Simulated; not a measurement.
# Ca2Al4Ge4, a composed functional: a self-consistent calculation at fixed positions

Program: an electronic-structure code (development build), plane waves with its own PAW datasets. The cell is a slab in vacuum. It was generated, and needn't be a real material.

## Input

Lengths are in Å, energies in eV and positions fractional. Keys for the starting density, mixing and convergence are left out.

```yaml
crystal:
  lattice:
    - [8.077658, 0.0, 0.0]
    - [-1.03833, -4.111958, 0.0]
    - [0.0, 0.0, 22.05787872]
  atoms:
    - { symbol: Ca, position: [0.102091, 0.794276, 0.42322979] }
    - { symbol: Ca, position: [0.299301, 0.417516, 0.56996389] }
    - { symbol: Al, position: [0.531, 0.015878, 0.46945794] }
    - { symbol: Al, position: [0.71962, 0.606919, 0.61465016] }
    - { symbol: Al, position: [0.665903, 0.596818, 0.38534984] }
    - { symbol: Al, position: [0.867284, 0.176061, 0.52589855] }
    - { symbol: Ge, position: [0.822427, 0.171208, 0.41690964] }
    - { symbol: Ge, position: [0.027843, 0.768977, 0.5601572] }
    - { symbol: Ge, position: [0.377221, 0.43431, 0.4355976] }
    - { symbol: Ge, position: [0.574347, 0.031286, 0.58047862] }
kpoints:
  mp_grid: { grid: [3, 5, 1], shift: [0.5, 0.5, 0.0] }
magnetization:
  spin_polarized: false
scf:
  occupations: { method: fermi_dirac, width: 0.0566 }
  lower_state_search: "off"
hamiltonian:
  pseudopotentials: { kind: paw }
  xc: { exchange: r2scan, correlation: pbesol }
efield:
  axis: 3
  dipole_correction: true
  amplitude: -0.011
basis:
  ecutwfc: 500
```

## Result

- Free energy: -23054.8180 eV per cell, -2305.4818 eV per atom (its zero depends on the PAW datasets)
- Energy extrapolated to zero smearing: -23054.8166 eV per cell
- Valence electrons: 88
- k-points at the start of the run: 8
- Spin: not polarised

Electrons near each atom are the smooth valence density's integral over a sphere (radii in Å: Ca 1.40, Al 1.40, Ge 1.40). The spheres may overlap, only waves up to 11 Å⁻¹ are summed, and the values aren't ionic charges.

| Atom | Electrons |
|---|---|
| Ca 1 | 8.37 |
| Ca 2 | 8.38 |
| Al 3 | 2.19 |
| Al 4 | 1.90 |
| Al 5 | 1.97 |
| Al 6 | 2.16 |
| Ge 7 | 13.24 |
| Ge 8 | 13.07 |
| Ge 9 | 13.15 |
| Ge 10 | 13.24 |

Long-wave Fourier components of the smooth valence density, as its integral over the cell times exp(-iG·r), in electrons:

| h k l | d, Å | Re | Im |
|---|---|---|---|
| 0 0 1 | 22.058 | -77.6 | -0.99 |
| 0 0 2 | 11.029 | 50.4 | 1.36 |
| 1 0 0 | 7.832 | -0.36 | -0.97 |
| 1 0 1 | 7.380 | 0.94 | -1.12 |
| 1 0 -1 | 7.380 | -1.07 | 5.35 |
| 0 0 3 | 7.353 | -15.6 | -0.80 |
| 1 0 2 | 6.386 | -0.51 | 0.21 |
| 1 0 -2 | 6.386 | 2.63 | -9.44 |
| 0 0 4 | 5.514 | -16.5 | -0.58 |
| 1 0 3 | 5.361 | -0.54 | 2.69 |
| 1 0 -3 | 5.361 | -3.36 | 10.2 |
| 1 0 4 | 4.509 | 1.67 | -5.97 |
| 1 0 -4 | 4.509 | 2.73 | -6.05 |
| 0 0 5 | 4.412 | 38.9 | 2.31 |

This state isn't known to be the ground state.
